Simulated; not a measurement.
# Ni2Al6, a composed functional: a self-consistent calculation at fixed positions

Program: an electronic-structure code (development build), plane waves with its own PAW datasets. The cell is a known structure type with other elements put in, then strained and with its atoms displaced. It was generated, and needn't be a real material.

## Input

Lengths are in Å, energies in eV and positions fractional. Keys for the starting density, mixing and convergence are left out.

```yaml
crystal:
  lattice:
    - [4.793661, 0.015089, 0.039573]
    - [0.015089, 4.868657, 0.015754]
    - [0.039573, 0.015754, 4.868422]
  atoms:
    - { symbol: Ni, position: [0.971139, 0.98941, 0.993563] }
    - { symbol: Ni, position: [0.535243, 0.48704, 0.52592] }
    - { symbol: Al, position: [0.314474, 0.010324, 0.500292] }
    - { symbol: Al, position: [0.497851, 0.736869, 0.992607] }
    - { symbol: Al, position: [0.735927, 0.98544, 0.534455] }
    - { symbol: Al, position: [0.503488, 0.252402, 0.012236] }
    - { symbol: Al, position: [0.963947, 0.524778, 0.765973] }
    - { symbol: Al, position: [0.941657, 0.51676, 0.226979] }
kpoints:
  mp_grid: { grid: [4, 4, 4], shift: [0.0, 0.5, 0.5] }
magnetization:
  spin_polarized: false
scf:
  occupations: { method: gaussian, width: 0.065 }
  lower_state_search: "off"
hamiltonian:
  pseudopotentials: { kind: paw }
  xc: { exchange: { slater: 0.74, rpw86: 0.26 }, correlation: pbe }
basis:
  ecutwfc: 420
```

## Result

- Free energy: -14625.1955 eV per cell, -1828.1494 eV per atom (its zero depends on the PAW datasets)
- Energy extrapolated to zero smearing: -14625.1925 eV per cell
- Valence electrons: 54
- k-points at the start of the run: 32
- Spin: not polarised

Electrons near each atom are the smooth valence density's integral over a sphere (radii in Å: Ni 1.38, Al 1.40). The spheres may overlap, only waves up to 11 Å⁻¹ are summed, and the values aren't ionic charges.

| Atom | Electrons |
|---|---|
| Ni 1 | 17.73 |
| Ni 2 | 17.87 |
| Al 3 | 2.37 |
| Al 4 | 2.45 |
| Al 5 | 2.56 |
| Al 6 | 2.39 |
| Al 7 | 2.45 |
| Al 8 | 2.42 |

Long-wave Fourier components of the smooth valence density, as its integral over the cell times exp(-iG·r), in electrons:

| h k l | d, Å | Re | Im |
|---|---|---|---|
| 0 1 0 | 4.869 | -0.12 | 0.24 |
| 0 0 1 | 4.868 | 0.63 | 3.60 |
| 1 0 0 | 4.793 | -0.83 | 7.57 |
| 0 1 1 | 3.453 | 26.7 | 0.58 |
| 1 0 1 | 3.444 | 26.5 | -2.17 |
| 0 1 -1 | 3.431 | 26.7 | 3.70 |
| 1 1 0 | 3.426 | 26.2 | 1.33 |
| 1 -1 0 | 3.405 | 26.4 | -3.32 |
| 1 0 -1 | 3.388 | 27.7 | 1.18 |
| 1 1 1 | 2.823 | 0.18 | 7.62 |
| 1 -1 1 | 2.800 | 1.20 | 7.86 |
| 1 -1 -1 | 2.781 | 0.34 | 2.75 |
| 1 1 -1 | 2.781 | 0.03 | 2.40 |
| 0 2 0 | 2.434 | 24.2 | 3.52 |

This state isn't known to be the ground state.
